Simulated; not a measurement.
# F6CuSn, r2SCAN: a self-consistent calculation at fixed positions

Program: an electronic-structure code (development build), plane waves with its own PAW datasets. The cell matches entry 1537437 of the Crystallography Open Database, at 0.975 times its volume per atom.

## Input

Lengths are in Å, energies in eV and positions fractional. Keys for the starting density, mixing and convergence are left out.

```yaml
crystal:
  lattice:
    - [2.54358862, 1.46853817, 4.56821575]
    - [-2.54358862, 1.46853817, 4.56821575]
    - [0.0, -2.93708625, 4.56821575]
  atoms:
    - { symbol: F, position: [0.421, 0.809, 0.019], spin: 0.0 }
    - { symbol: F, position: [0.019, 0.421, 0.809], spin: 0.0 }
    - { symbol: F, position: [0.809, 0.019, 0.421], spin: 0.0 }
    - { symbol: F, position: [0.579, 0.191, 0.981], spin: 0.0 }
    - { symbol: F, position: [0.981, 0.579, 0.191], spin: 0.0 }
    - { symbol: F, position: [0.191, 0.981, 0.579], spin: 0.0 }
    - { symbol: Cu, position: [0.5, 0.5, 0.5], spin: 1.0 }
    - { symbol: Sn, position: [0.0, 0.0, 0.0], spin: 0.0 }
kpoints:
  mp_grid: { grid: [4, 4, 4], shift: [0.5, 0.5, 0.5] }
magnetization:
  spin_polarized: true
scf:
  occupations: { method: fermi_dirac }
hamiltonian:
  pseudopotentials: { kind: paw }
  xc: r2scan
basis:
  ecutwfc: 500
```

## Result

- Free energy: -17527.7803 eV per cell, -2190.9725 eV per atom (its zero depends on the PAW datasets)
- Energy extrapolated to zero smearing: -17527.7118 eV per cell
- Valence electrons: 75
- k-points at the start of the run: 12
- Spin: collinear
- Total spin moment of the cell: about 1.0 μB

Electrons near each atom are the smooth valence density's integral over a sphere (radii in Å: F 0.96, Cu 1.40, Sn 1.40). The spheres may overlap, only waves up to 11 Å⁻¹ are summed, and the values aren't ionic charges. The spin moments are the program's own, from other spheres that don't overlap.

| Atom | Electrons | Spin moment, μB |
|---|---|---|
| F 1 | 6.74 | 0.04 |
| F 2 | 6.74 | 0.04 |
| F 3 | 6.74 | 0.04 |
| F 4 | 6.74 | 0.04 |
| F 5 | 6.74 | 0.04 |
| F 6 | 6.74 | 0.04 |
| Cu 7 | 17.57 | 0.75 |
| Sn 8 | 13.10 | 0.00 |

Long-wave Fourier components of the smooth valence density, as its integral over the cell times exp(-iG·r), in electrons:

| h k l | d, Å | Re | Im |
|---|---|---|---|
| 1 1 1 | 4.568 | -5.76 | 0.00 |
| 0 0 1 | 4.194 | -0.12 | 0.00 |
| 0 1 0 | 4.194 | -0.12 | 0.00 |
| 1 0 0 | 4.194 | -0.12 | 0.00 |
| 1 0 1 | 3.706 | 20.6 | 0.00 |
| 0 1 1 | 3.706 | 20.6 | 0.00 |
| 1 1 0 | 3.706 | 20.6 | 0.00 |
| 1 1 2 | 2.705 | 24.5 | 0.00 |
| 2 1 1 | 2.705 | 24.5 | 0.00 |
| 1 2 1 | 2.705 | 24.5 | 0.00 |
| 0 1 -1 | 2.544 | 7.09 | 0.00 |
| 1 -1 0 | 2.544 | 7.09 | 0.00 |
| 1 0 -1 | 2.544 | 7.09 | 0.00 |
| 1 2 2 | 2.327 | -10.8 | 0.00 |

A later search on this cell and these settings reached a state 1.8 meV per atom lower, so the state above isn't the ground state.
